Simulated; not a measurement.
# TmGeAu, PBE: a self-consistent calculation at fixed positions

Program: an electronic-structure code (development build), plane waves with its own PAW datasets. The cell is a known structure type with other elements put in, then strained and with its atoms displaced. It was generated, and needn't be a real material.

## Input

Lengths are in Å, energies in eV and positions fractional. Keys for the starting density, mixing and convergence are left out.

```yaml
crystal:
  lattice:
    - [4.258014, -0.076193, -0.008625]
    - [-2.194992, 3.727404, 0.107121]
    - [-0.008167, 0.112402, 4.142869]
  atoms:
    - { symbol: Tm, position: [0.971278, 0.026436, 0.084777] }
    - { symbol: Ge, position: [0.252435, 0.569597, 0.531341] }
    - { symbol: Au, position: [0.702443, 0.344114, 0.484055] }
kpoints:
  mp_grid: { grid: [5, 5, 4], shift: [0.0, 0.0, 0.0] }
magnetization:
  spin_polarized: false
scf:
  occupations: { method: fermi_dirac }
  lower_state_search: "off"
hamiltonian:
  pseudopotentials: { kind: paw }
  xc: pbe
basis:
  ecutwfc: 420
```

## Result

- Free energy: -30355.6008 eV per cell, -10118.5336 eV per atom (its zero depends on the PAW datasets)
- Energy extrapolated to zero smearing: -30355.4130 eV per cell
- Valence electrons: 56
- k-points at the start of the run: 51
- Spin: not polarised

Electrons near each atom are the smooth valence density's integral over a sphere (radii in Å: Tm 1.40, Ge 1.40, Au 1.40). The spheres may overlap, only waves up to 11 Å⁻¹ are summed, and the values aren't ionic charges.

| Atom | Electrons |
|---|---|
| Tm 1 | 20.91 |
| Ge 2 | 13.85 |
| Au 3 | 18.38 |

Long-wave Fourier components of the smooth valence density, as its integral over the cell times exp(-iG·r), in electrons:

| h k l | d, Å | Re | Im |
|---|---|---|---|
| 0 0 1 | 4.138 | -9.75 | -8.62 |
| 1 -1 0 | 3.743 | 3.44 | 5.23 |
| 0 1 0 | 3.683 | -0.15 | -9.68 |
| 1 0 0 | 3.630 | 13.0 | 5.35 |
| 0 1 1 | 2.829 | 24.4 | -5.60 |
| 1 -1 -1 | 2.819 | 22.9 | 11.9 |
| 1 0 1 | 2.763 | 20.2 | -6.19 |
| 1 -1 1 | 2.735 | 22.6 | -2.76 |
| 1 0 -1 | 2.696 | 11.5 | 8.24 |
| 0 1 -1 | 2.679 | 29.1 | 11.2 |
| 1 -2 0 | 2.160 | 24.6 | 0.38 |
| 2 -1 0 | 2.128 | 24.8 | 6.31 |
| 1 1 0 | 2.095 | 22.7 | 4.71 |
| 0 0 2 | 2.069 | 19.9 | -11.9 |

This state isn't known to be the ground state.
